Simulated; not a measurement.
# V2Cl2O2, r2SCAN with spin-orbit coupling: a self-consistent calculation at fixed positions

Program: an electronic-structure code (development build), plane waves with its own PAW datasets. The cell is strained, with displaced atoms. It was generated, and needn't be a real material.

## Input

Lengths are in Å, energies in eV and positions fractional. Keys for the starting density, mixing and convergence are left out.

```yaml
crystal:
  lattice:
    - [3.823706, 0.011645, 0.022587]
    - [0.010166, 3.333317, -0.004046]
    - [0.047266, -0.009699, 8.008725]
  atoms:
    - { symbol: V, position: [0.013299, 0.488877, 0.115658], spin: 2, spin_axis: [0.99998, 0.00305, 0.00591] }
    - { symbol: V, position: [0.497537, 0.991898, 0.894474], spin: 2, spin_axis: [0.99998, 0.00305, 0.00591] }
    - { symbol: Cl, position: [0.980199, 0.986731, 0.327784] }
    - { symbol: Cl, position: [0.515903, 0.521778, 0.673742] }
    - { symbol: O, position: [0.996432, 0.002081, 0.950242] }
    - { symbol: O, position: [0.511026, 0.495885, 0.048626] }
kpoints:
  mp_grid: { grid: [5, 5, 3], shift: [0.5, 0.0, 0.5] }
magnetization:
  noncollinear: true
  spin_orbit: true
scf:
  occupations: { method: methfessel_paxton, width: 0.1605 }
hamiltonian:
  pseudopotentials: { kind: paw_fr }
  xc: r2scan
basis:
  ecutwfc: 500
```

## Result

- Free energy: -9143.7545 eV per cell, -1523.9591 eV per atom (its zero depends on the PAW datasets)
- Energy extrapolated to zero smearing: -9143.7551 eV per cell
- Valence electrons: 52
- k-points at the start of the run: 75
- Spin: spinor wavefunctions
- Total spin moment of the cell: about (4.0, 0.0, 0.0) μB

Electrons near each atom are the smooth valence density's integral over a sphere (radii in Å: V 1.40, Cl 1.28, O 0.95). The spheres may overlap, only waves up to 11 Å⁻¹ are summed, and the values aren't ionic charges. The spin moments are the program's own, under a smooth weight round each atom that overlaps its neighbours', so an atom can show some of a neighbour's spin and they needn't add up to the total.

| Atom | Electrons | Spin moment (x, y, z), μB |
|---|---|---|
| V 1 | 12.42 | 1.74, 0.01, 0.01 |
| V 2 | 12.50 | 1.69, 0.01, 0.01 |
| Cl 3 | 6.27 | 0.04, 0.00, 0.00 |
| Cl 4 | 6.26 | 0.03, 0.00, 0.00 |
| O 5 | 5.79 | 0.28, 0.00, 0.00 |
| O 6 | 5.79 | 0.30, 0.00, 0.00 |

Long-wave Fourier components of the smooth valence density, as its integral over the cell times exp(-iG·r), in electrons:

| h k l | d, Å | Re | Im |
|---|---|---|---|
| 0 0 1 | 8.008 | 23.4 | -0.49 |
| 0 0 2 | 4.004 | 6.45 | -0.14 |
| 1 0 0 | 3.824 | -0.02 | 0.54 |
| 1 0 1 | 3.466 | -0.66 | -16.6 |
| 1 0 -1 | 3.435 | -0.15 | 15.1 |
| 0 1 0 | 3.333 | 0.03 | 0.55 |
| 0 1 -1 | 3.080 | 1.15 | -7.59 |
| 0 1 1 | 3.075 | -0.56 | 6.32 |
| 1 0 2 | 2.782 | -1.45 | -5.60 |
| 1 0 -2 | 2.749 | -0.49 | 5.21 |
| 0 0 3 | 2.669 | 3.35 | 0.69 |
| 0 1 -2 | 2.565 | 1.70 | -23.7 |
| 0 1 2 | 2.559 | 0.12 | 22.8 |
| 1 1 0 | 2.520 | -1.44 | -0.61 |

This state isn't known to be the ground state.
